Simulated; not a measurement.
# Sm4Sn2Zn10, a composed functional: a self-consistent calculation at fixed positions

Program: an electronic-structure code (development build), plane waves with its own PAW datasets. The cell is disordered. It was generated, and needn't be a real material.

## Input

Lengths are in Å, energies in eV and positions fractional. Keys for the starting density, mixing and convergence are left out.

```yaml
crystal:
  lattice:
    - [6.396511, -0.695035, 0.124439]
    - [-0.778665, 7.572404, 0.033441]
    - [-1.097825, -0.587249, 6.950785]
  atoms:
    - { symbol: Sm, position: [0.144245, 0.314272, 0.598481] }
    - { symbol: Sm, position: [0.542759, 0.473611, 0.3545] }
    - { symbol: Sm, position: [0.224685, 0.056152, 0.22348] }
    - { symbol: Sm, position: [0.768257, 0.755748, 0.054579] }
    - { symbol: Sn, position: [0.583039, 0.081973, 0.986606] }
    - { symbol: Sn, position: [0.578693, 0.394217, 0.834478] }
    - { symbol: Zn, position: [0.675012, 0.184217, 0.572787] }
    - { symbol: Zn, position: [0.278513, 0.5029, 0.991169] }
    - { symbol: Zn, position: [0.464636, 0.672724, 0.697359] }
    - { symbol: Zn, position: [0.516644, 0.852817, 0.41721] }
    - { symbol: Zn, position: [0.015201, 0.626453, 0.775008] }
    - { symbol: Zn, position: [0.926829, 0.287323, 0.919816] }
    - { symbol: Zn, position: [0.265084, 0.914017, 0.739306] }
    - { symbol: Zn, position: [0.862086, 0.286924, 0.245284] }
    - { symbol: Zn, position: [0.909322, 0.985594, 0.755219] }
    - { symbol: Zn, position: [0.912103, 0.778186, 0.470275] }
kpoints:
  mp_grid: { grid: [3, 3, 3], shift: [0.0, 0.0, 0.5] }
magnetization:
  spin_polarized: false
scf:
  occupations: { method: fermi_dirac, width: 0.1054 }
  lower_state_search: "off"
hamiltonian:
  pseudopotentials: { kind: paw }
  xc: { exchange: pbe, correlation: lyp }
basis:
  ecutwfc: 420
```

## Result

- Free energy: -78162.9620 eV per cell, -4885.1851 eV per atom (its zero depends on the PAW datasets)
- Energy extrapolated to zero smearing: -78161.7111 eV per cell
- Valence electrons: 212
- k-points at the start of the run: 14
- Spin: not polarised

Electrons near each atom are the smooth valence density's integral over a sphere (radii in Å: Sm 1.40, Sn 1.40, Zn 1.40). The spheres may overlap, only waves up to 11 Å⁻¹ are summed, and the values aren't ionic charges.

| Atom | Electrons |
|---|---|
| Sm 1 | 13.87 |
| Sm 2 | 13.84 |
| Sm 3 | 13.77 |
| Sm 4 | 13.85 |
| Sn 5 | 12.62 |
| Sn 6 | 12.69 |
| Zn 7 | 11.40 |
| Zn 8 | 11.42 |
| Zn 9 | 11.46 |
| Zn 10 | 11.29 |
| Zn 11 | 11.38 |
| Zn 12 | 11.69 |
| Zn 13 | 11.39 |
| Zn 14 | 11.40 |
| Zn 15 | 11.47 |
| Zn 16 | 11.31 |

Long-wave Fourier components of the smooth valence density, as its integral over the cell times exp(-iG·r), in electrons:

| h k l | d, Å | Re | Im |
|---|---|---|---|
| 0 1 0 | 7.413 | -0.19 | -7.27 |
| 0 0 1 | 6.975 | 2.56 | 26.2 |
| 1 0 0 | 6.229 | -5.41 | 15.4 |
| 1 -1 0 | 5.385 | 4.14 | 6.98 |
| 0 1 -1 | 5.330 | 1.70 | -2.03 |
| 1 0 -1 | 5.016 | -2.63 | -5.02 |
| 0 1 1 | 4.862 | -10.2 | -12.3 |
| 1 -1 -1 | 4.385 | 1.31 | 12.1 |
| 1 0 1 | 4.347 | 11.0 | 13.0 |
| 1 1 0 | 4.325 | 9.97 | -3.86 |
| 1 -1 1 | 4.150 | -13.2 | -9.37 |
| 1 1 -1 | 3.956 | 13.9 | -4.80 |
| 0 2 0 | 3.706 | -9.58 | 12.3 |
| 1 -2 0 | 3.545 | -23.8 | -35.3 |

This state isn't known to be the ground state.
